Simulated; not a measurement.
# CsClO3H, PBE0: a self-consistent calculation at fixed positions

Program: an electronic-structure code (development build), plane waves with its own PAW datasets. The cell is a crystal's, with a point defect. It was generated, and needn't be a real material.

## Input

Lengths are in Å, energies in eV and positions fractional. Keys for the starting density, mixing and convergence are left out.

```yaml
crystal:
  lattice:
    - [3.308627, 1.91824, 2.842486]
    - [-3.293149, 1.916852, 2.825351]
    - [0.006537, -3.833884, 2.833104]
  atoms:
    - { symbol: Cs, position: [0.968445, 0.006178, 0.989369] }
    - { symbol: Cl, position: [0.44208, 0.464059, 0.48771] }
    - { symbol: O, position: [0.533775, 0.154276, 0.525745] }
    - { symbol: O, position: [0.530638, 0.490791, 0.152389] }
    - { symbol: O, position: [0.154491, 0.563375, 0.527398] }
    - { symbol: H, position: [0.730513, 0.648714, 0.53034] }
kpoints:
  mp_grid: { grid: [2, 2, 2], shift: [0, 0, 0] }
magnetization:
  spin_polarized: false
scf:
  occupations: { method: fermi_dirac }
hamiltonian:
  pseudopotentials: { kind: paw }
  xc: pbe0
basis:
  ecutwfc: 420
```

## Result

The hybrid ran on the mesh above. Its free energy and density were then corrected to a 4×4×4 mesh, by adding the change that a PBE run showed between the two meshes.

- Free energy: -8464.4040 eV per cell, -1410.7340 eV per atom (its zero depends on the PAW datasets)
- Valence electrons: 35
- k-points at the start of the run: 8
- Spin: not polarised

Electrons near each atom are the smooth valence density's integral over a sphere (radii in Å: Cs 1.40, Cl 1.28, O 0.95, H 0.66). The spheres may overlap, only waves up to 11 Å⁻¹ are summed, and the values aren't ionic charges.

| Atom | Electrons |
|---|---|
| Cs 1 | 6.69 |
| Cl 2 | 8.63 |
| O 3 | 5.82 |
| O 4 | 5.69 |
| O 5 | 5.94 |
| H 6 | 0.57 |

Long-wave Fourier components of the smooth valence density, as its integral over the cell times exp(-iG·r), in electrons:

| h k l | d, Å | Re | Im |
|---|---|---|---|
| 0 0 1 | 4.763 | -7.59 | -2.49 |
| 1 0 0 | 4.760 | -6.83 | -2.00 |
| 0 1 0 | 4.739 | -7.01 | -3.27 |
| 1 0 1 | 3.420 | 7.47 | 8.73 |
| 1 1 0 | 3.419 | 8.28 | 10.6 |
| 0 1 1 | 3.405 | 6.53 | 6.02 |
| 1 0 -1 | 3.316 | 5.09 | 0.61 |
| 0 1 -1 | 3.315 | 6.36 | -2.02 |
| 1 -1 0 | 3.301 | 4.73 | -0.93 |
| 1 1 1 | 2.834 | 3.85 | -12.9 |
| 1 1 -1 | 2.724 | 6.94 | -4.91 |
| 1 -1 1 | 2.716 | 7.15 | -3.74 |
| 1 -1 -1 | 2.710 | 8.64 | 4.78 |
| 0 0 2 | 2.381 | 9.68 | -5.81 |

This state isn't known to be the ground state.
